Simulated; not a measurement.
# Mg2Na2As2, r2SCAN: a self-consistent calculation at fixed positions

Program: an electronic-structure code (development build), plane waves with its own PAW datasets. The cell is strained, with displaced atoms. It was generated, and needn't be a real material.

## Input

Lengths are in Å, energies in eV and positions fractional. Keys for the starting density, mixing and convergence are left out.

```yaml
crystal:
  lattice:
    - [4.439251, -0.011536, 0.008811]
    - [-0.011536, 4.428514, 0.004103]
    - [0.014223, 0.006624, 7.219412]
  atoms:
    - { symbol: Mg, position: [0.032663, 0.968428, 0.981214] }
    - { symbol: Mg, position: [0.512296, 0.52683, 0.987122] }
    - { symbol: Na, position: [0.516369, 0.054308, 0.660576] }
    - { symbol: Na, position: [0.990651, 0.584679, 0.313633] }
    - { symbol: As, position: [0.554018, 0.007497, 0.208266] }
    - { symbol: As, position: [0.062476, 0.518889, 0.822391] }
kpoints:
  mp_grid: { grid: [4, 4, 3], shift: [0.0, 0.0, 0.0] }
magnetization:
  spin_polarized: false
scf:
  occupations: { method: methfessel_paxton, width: 0.0242 }
  lower_state_search: "off"
hamiltonian:
  pseudopotentials: { kind: paw }
  xc: r2scan
basis:
  ecutwfc: 500
```

## Result

- Free energy: -16562.7425 eV per cell, -2760.4571 eV per atom (its zero depends on the PAW datasets)
- Energy extrapolated to zero smearing: -16562.7425 eV per cell
- Valence electrons: 68
- k-points at the start of the run: 26
- Spin: not polarised

Electrons near each atom are the smooth valence density's integral over a sphere (radii in Å: Mg 1.40, Na 1.40, As 1.40). The spheres may overlap, only waves up to 11 Å⁻¹ are summed, and the values aren't ionic charges.

| Atom | Electrons |
|---|---|
| Mg 1 | 9.19 |
| Mg 2 | 9.17 |
| Na 3 | 8.19 |
| Na 4 | 8.24 |
| As 5 | 14.16 |
| As 6 | 14.38 |

Long-wave Fourier components of the smooth valence density, as the integral over the cell of the density times exp(-iG·r), in electrons:

| h k l | d, Å | Re | Im |
|---|---|---|---|
| 0 0 1 | 7.219 | 20.4 | 0.17 |
| 1 0 0 | 4.439 | -0.34 | -0.47 |
| 0 1 0 | 4.428 | 0.61 | 5.24 |
| 1 0 1 | 3.788 | 10.5 | 5.40 |
| 0 1 1 | 3.778 | 0.02 | -6.75 |
| 1 0 -1 | 3.775 | -4.95 | -10.4 |
| 0 1 -1 | 3.772 | -6.70 | 13.1 |
| 0 0 2 | 3.610 | -9.88 | 4.96 |
| 1 -1 0 | 3.143 | -18.4 | -1.70 |
| 1 1 0 | 3.127 | -16.6 | 13.2 |
| 1 -1 1 | 2.884 | 10.7 | 3.55 |
| 1 -1 -1 | 2.881 | 13.5 | 0.60 |
| 1 1 1 | 2.874 | 12.6 | 1.53 |
| 1 1 -1 | 2.865 | 13.1 | -4.04 |

This state isn't known to be the ground state.
